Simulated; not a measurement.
# O6Cr2, PBE0: a self-consistent calculation at fixed positions

Program: an electronic-structure code (development build), plane waves with its own PAW datasets. The cell is strained, with displaced atoms. It was generated, and needn't be a real material.

## Input

Lengths are in Å, energies in eV and positions fractional. Keys for the starting density, mixing and convergence are left out.

```yaml
crystal:
  lattice:
    - [2.45327197, 4.36260052, -0.0281525]
    - [2.35227398, -4.30607611, 0.18487456]
    - [-0.18794212, 0.14297235, -5.77457495]
  atoms:
    - { symbol: O, position: [0.15296042, 0.45566355, 0.76248535] }
    - { symbol: O, position: [0.46376123, 0.14750607, 0.25293397] }
    - { symbol: Cr, position: [0.87754279, 0.09407599, 0.75962642] }
    - { symbol: Cr, position: [0.10657099, 0.90473327, 0.24957251] }
    - { symbol: O, position: [0.87711869, 0.87959618, 0.01458531] }
    - { symbol: O, position: [0.89521341, 0.89425724, 0.49659084] }
    - { symbol: O, position: [0.66262787, 0.21963392, 0.74951771] }
    - { symbol: O, position: [0.20271468, 0.64855959, 0.23355469] }
kpoints:
  mp_grid: { grid: [3, 3, 2], shift: [0, 0, 0] }
magnetization:
  spin_polarized: false
scf:
  occupations: { method: fermi_dirac, width: 0.1028 }
hamiltonian:
  pseudopotentials: { kind: paw }
  xc: pbe0
basis:
  ecutwfc: 420
```

## Result

The hybrid ran on the mesh above. Its free energy and density were then corrected to a 4×4×3 mesh, by adding the change that a PBE run showed between the two meshes.

- Free energy: -10149.7904 eV per cell, -1268.7238 eV per atom (its zero depends on the PAW datasets)
- Valence electrons: 64
- k-points at the start of the run: 10
- Spin: not polarised

Electrons near each atom are the smooth valence density's integral over a sphere (radii in Å: O 0.95, Cr 1.40). The spheres may overlap, only waves up to 11 Å⁻¹ are summed, and the values aren't ionic charges.

| Atom | Electrons |
|---|---|
| O 1 | 5.69 |
| O 2 | 5.75 |
| Cr 3 | 16.62 |
| Cr 4 | 16.86 |
| O 5 | 5.72 |
| O 6 | 5.77 |
| O 7 | 5.81 |
| O 8 | 5.71 |

Long-wave Fourier components of the smooth valence density, as its integral over the cell times exp(-iG·r), in electrons:

| h k l | d, Å | Re | Im |
|---|---|---|---|
| 0 0 1 | 5.760 | 1.63 | -0.72 |
| 1 -1 0 | 4.329 | 2.47 | 0.36 |
| 1 0 0 | 4.243 | 20.9 | 1.68 |
| 0 1 0 | 4.151 | 21.6 | 0.39 |
| 1 -1 1 | 3.548 | -25.3 | 0.23 |
| 0 1 -1 | 3.505 | -18.1 | 4.54 |
| 1 0 -1 | 3.472 | 18.9 | -2.49 |
| 1 -1 -1 | 3.380 | 23.9 | 2.24 |
| 1 0 1 | 3.362 | -17.6 | 2.49 |
| 0 1 1 | 3.245 | 16.4 | -3.61 |
| 0 0 2 | 2.880 | -26.0 | 0.30 |
| 2 -1 0 | 2.502 | 4.63 | 12.7 |
| 0 1 -2 | 2.462 | -6.32 | 9.41 |
| 1 -1 2 | 2.456 | 12.4 | 0.05 |

This state isn't known to be the ground state.
